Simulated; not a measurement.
# Zr2F12Cs4, PBE: a self-consistent calculation at fixed positions

Program: an electronic-structure code (development build), plane waves with its own PAW datasets. The cell is a slab in vacuum. It was generated, and needn't be a real material.

## Input

Lengths are in Å, energies in eV and positions fractional. Keys for the starting density, mixing and convergence are left out.

```yaml
crystal:
  lattice:
    - [6.309839, 0.0, 0.0]
    - [-3.13093, -7.347967, 0.0]
    - [0.0, 0.0, 14.376049]
  atoms:
    - { symbol: Zr, position: [0.823584, 0.659287, 0.192179] }
    - { symbol: Zr, position: [0.607174, 0.210137, 0.446457] }
    - { symbol: F, position: [0.06758, 0.661127, 0.100911] }
    - { symbol: F, position: [0.850612, 0.209682, 0.356949] }
    - { symbol: F, position: [0.96686, 0.927222, 0.22362] }
    - { symbol: F, position: [0.738083, 0.473859, 0.47464] }
    - { symbol: F, position: [0.592069, 0.661084, 0.104262] }
    - { symbol: F, position: [0.364134, 0.205705, 0.355606] }
    - { symbol: F, position: [0.810951, 0.102624, 0.028327] }
    - { symbol: F, position: [0.59027, 0.656397, 0.284969] }
    - { symbol: F, position: [0.286085, 0.107295, 0.028655] }
    - { symbol: F, position: [0.072122, 0.658764, 0.282393] }
    - { symbol: F, position: [0.699554, 0.395964, 0.161109] }
    - { symbol: F, position: [0.470576, 0.946144, 0.414912] }
    - { symbol: Cs, position: [0.167075, 0.335809, 0.188198] }
    - { symbol: Cs, position: [0.943127, 0.881838, 0.438517] }
    - { symbol: Cs, position: [0.497338, 0.9812, 0.198521] }
    - { symbol: Cs, position: [0.269552, 0.531543, 0.451941] }
kpoints:
  mp_grid: { grid: [3, 3, 1], shift: [0.5, 0.0, 0.0] }
magnetization:
  spin_polarized: false
scf:
  occupations: { method: fermi_dirac }
  lower_state_search: "off"
hamiltonian:
  pseudopotentials: { kind: paw }
  xc: pbe
basis:
  ecutwfc: 420
```

## Result

- Free energy: -40766.9068 eV per cell, -2264.8282 eV per atom (its zero depends on the PAW datasets)
- Energy extrapolated to zero smearing: -40766.7012 eV per cell
- Valence electrons: 144
- k-points at the start of the run: 5
- Spin: not polarised

Electrons near each atom are the smooth valence density's integral over a sphere (radii in Å: Zr 1.40, F 0.96, Cs 1.40). The spheres may overlap, only waves up to 11 Å⁻¹ are summed, and the values aren't ionic charges.

| Atom | Electrons |
|---|---|
| Zr 1 | 10.71 |
| Zr 2 | 10.36 |
| F 3 | 6.70 |
| F 4 | 6.69 |
| F 5 | 6.73 |
| F 6 | 6.72 |
| F 7 | 6.73 |
| F 8 | 6.69 |
| F 9 | 6.45 |
| F 10 | 6.75 |
| F 11 | 6.45 |
| F 12 | 6.73 |
| F 13 | 6.72 |
| F 14 | 6.72 |
| Cs 15 | 6.70 |
| Cs 16 | 6.69 |
| Cs 17 | 6.70 |
| Cs 18 | 6.68 |

Long-wave Fourier components of the smooth valence density, as its integral over the cell times exp(-iG·r), in electrons:

| h k l | d, Å | Re | Im |
|---|---|---|---|
| 0 0 1 | 14.376 | -10.6 | -88.8 |
| 0 1 0 | 7.348 | -1.02 | 1.17 |
| 0 0 2 | 7.188 | 1.70 | 0.19 |
| 0 1 1 | 6.543 | 10.6 | 12.7 |
| 0 1 -1 | 6.543 | -7.00 | 4.05 |
| 1 0 0 | 5.805 | -2.39 | 19.1 |
| 1 -1 0 | 5.791 | -2.07 | -18.7 |
| 1 0 1 | 5.383 | 22.3 | -4.74 |
| 1 0 -1 | 5.383 | -1.27 | -0.63 |
| 1 -1 1 | 5.372 | -0.82 | 0.48 |
| 1 -1 -1 | 5.372 | 22.0 | 5.47 |
| 0 1 2 | 5.138 | 23.1 | -5.28 |
| 0 1 -2 | 5.138 | -6.72 | -30.1 |
| 0 0 3 | 4.792 | -16.3 | -25.1 |

This state isn't known to be the ground state.
